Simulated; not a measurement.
# Zr4Ni2, r2SCAN: a self-consistent calculation at fixed positions

Program: an electronic-structure code (development build), plane waves with its own PAW datasets. The cell matches entry 2310220 of the Crystallography Open Database, at 0.981 times its volume per atom.

## Input

Lengths are in Å, energies in eV and positions fractional. Keys for the starting density, mixing and convergence are left out.

```yaml
crystal:
  lattice:
    - [0.0, 0.0, 5.207246]
    - [3.217643, -3.217643, 2.603623]
    - [3.217643, 3.217643, -2.603623]
  atoms:
    - { symbol: Zr, position: [0.6629, 0.5, 0.8258] }
    - { symbol: Zr, position: [0.1629, 0.1742, 0.5] }
    - { symbol: Zr, position: [0.3371, 0.5, 0.1742] }
    - { symbol: Zr, position: [0.8371, 0.8258, 0.5] }
    - { symbol: Ni, position: [0.25, 0.0, 0.0] }
    - { symbol: Ni, position: [0.75, 0.0, 0.0] }
kpoints:
  mp_grid: { grid: [5, 4, 4], shift: [0.5, 0.5, 0.5] }
magnetization:
  spin_polarized: false
scf:
  occupations: { method: fermi_dirac, width: 0.0166 }
  lower_state_search: "off"
hamiltonian:
  pseudopotentials: { kind: paw }
  xc: r2scan
basis:
  ecutwfc: 500
```

## Result

- Free energy: -28472.5567 eV per cell, -4745.4261 eV per atom (its zero depends on the PAW datasets)
- Energy extrapolated to zero smearing: -28472.5544 eV per cell
- Valence electrons: 84
- k-points at the start of the run: 26
- Spin: not polarised

Electrons near each atom are the smooth valence density's integral over a sphere (radii in Å: Zr 1.40, Ni 1.38). The spheres may overlap, only waves up to 11 Å⁻¹ are summed, and the values aren't ionic charges.

| Atom | Electrons |
|---|---|
| Zr 1 | 10.08 |
| Zr 2 | 10.08 |
| Zr 3 | 10.08 |
| Zr 4 | 10.08 |
| Ni 5 | 17.91 |
| Ni 6 | 17.91 |

Long-wave Fourier components of the smooth valence density, as its integral over the cell times exp(-iG·r), in electrons:

| h k l | d, Å | Re | Im |
|---|---|---|---|
| 0 0 1 | 4.550 | 22.3 | 0.00 |
| 0 1 0 | 4.550 | 22.3 | 0.00 |
| 0 1 1 | 3.218 | 16.5 | 0.00 |
| 0 1 -1 | 3.218 | 16.5 | 0.00 |
| 2 1 -1 | 2.604 | -5.74 | 0.00 |
| 1 0 1 | 2.519 | -14.1 | 0.00 |
| 1 0 -2 | 2.519 | 14.1 | 0.00 |
| 1 1 1 | 2.519 | 14.1 | 0.00 |
| 1 1 -2 | 2.519 | -14.1 | 0.00 |
| 1 2 0 | 2.519 | -14.1 | 0.00 |
| 1 2 -1 | 2.519 | 14.1 | 0.00 |
| 1 -1 0 | 2.519 | 14.1 | 0.00 |
| 1 -1 -1 | 2.519 | -14.1 | 0.00 |
| 0 0 2 | 2.275 | 26.3 | 0.00 |

This state isn't known to be the ground state.
